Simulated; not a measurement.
# HgTl3Cs, a composed functional: a self-consistent calculation at fixed positions

Program: an electronic-structure code (development build), plane waves with its own PAW datasets. The cell is a known structure type with other elements put in, at an estimated volume. It was generated, and needn't be a real material.

## Input

Lengths are in Å, energies in eV and positions fractional. Keys for the starting density, mixing and convergence are left out.

```yaml
crystal:
  lattice:
    - [5.741621, 0.0, 0.0]
    - [0.0, 5.741621, 0.0]
    - [0.0, 0.0, 5.741621]
  atoms:
    - { symbol: Hg, position: [0.5, 0.5, 0.5] }
    - { symbol: Tl, position: [0.0, 0.5, 0.5] }
    - { symbol: Tl, position: [0.5, 0.0, 0.5] }
    - { symbol: Tl, position: [0.5, 0.5, 0.0] }
    - { symbol: Cs, position: [0.0, 0.0, 0.0] }
kpoints:
  mp_grid: { grid: [3, 3, 3], shift: [0.0, 0.0, 0.0] }
magnetization:
  spin_polarized: false
scf:
  occupations: { method: gaussian, width: 0.2148 }
  lower_state_search: "off"
hamiltonian:
  pseudopotentials: { kind: paw }
  xc: { exchange: { rpw86: 0.89, pbe: 0.11 }, correlation: pbesol }
basis:
  ecutwfc: 420
```

## Result

- Free energy: -54233.6467 eV per cell, -10846.7293 eV per atom (its zero depends on the PAW datasets)
- Energy extrapolated to zero smearing: -54233.6090 eV per cell
- Valence electrons: 68
- k-points at the start of the run: 4
- Spin: not polarised

Electrons near each atom are the smooth valence density's integral over a sphere (radii in Å: Hg 1.40, Tl 1.40, Cs 1.40). The spheres may overlap, only waves up to 11 Å⁻¹ are summed, and the values aren't ionic charges.

| Atom | Electrons |
|---|---|
| Hg 1 | 18.74 |
| Tl 2 | 11.26 |
| Tl 3 | 11.26 |
| Tl 4 | 11.26 |
| Cs 5 | 6.66 |

Long-wave Fourier components of the smooth valence density, as its integral over the cell times exp(-iG·r), in electrons:

| h k l | d, Å | Re | Im |
|---|---|---|---|
| 0 0 1 | 5.742 | -21.8 | 0.00 |
| 0 1 0 | 5.742 | -21.8 | 0.00 |
| 1 0 0 | 5.742 | -21.8 | 0.00 |
| 0 1 1 | 4.060 | 11.0 | 0.00 |
| 0 1 -1 | 4.060 | 11.0 | 0.00 |
| 1 0 1 | 4.060 | 11.0 | 0.00 |
| 1 0 -1 | 4.060 | 11.0 | 0.00 |
| 1 1 0 | 4.060 | 11.0 | 0.00 |
| 1 -1 0 | 4.060 | 11.0 | 0.00 |
| 1 1 1 | 3.315 | 12.9 | 0.00 |
| 1 1 -1 | 3.315 | 12.9 | 0.00 |
| 1 -1 1 | 3.315 | 12.9 | 0.00 |
| 1 -1 -1 | 3.315 | 12.9 | 0.00 |
| 0 0 2 | 2.871 | 34.3 | 0.00 |

This state isn't known to be the ground state.
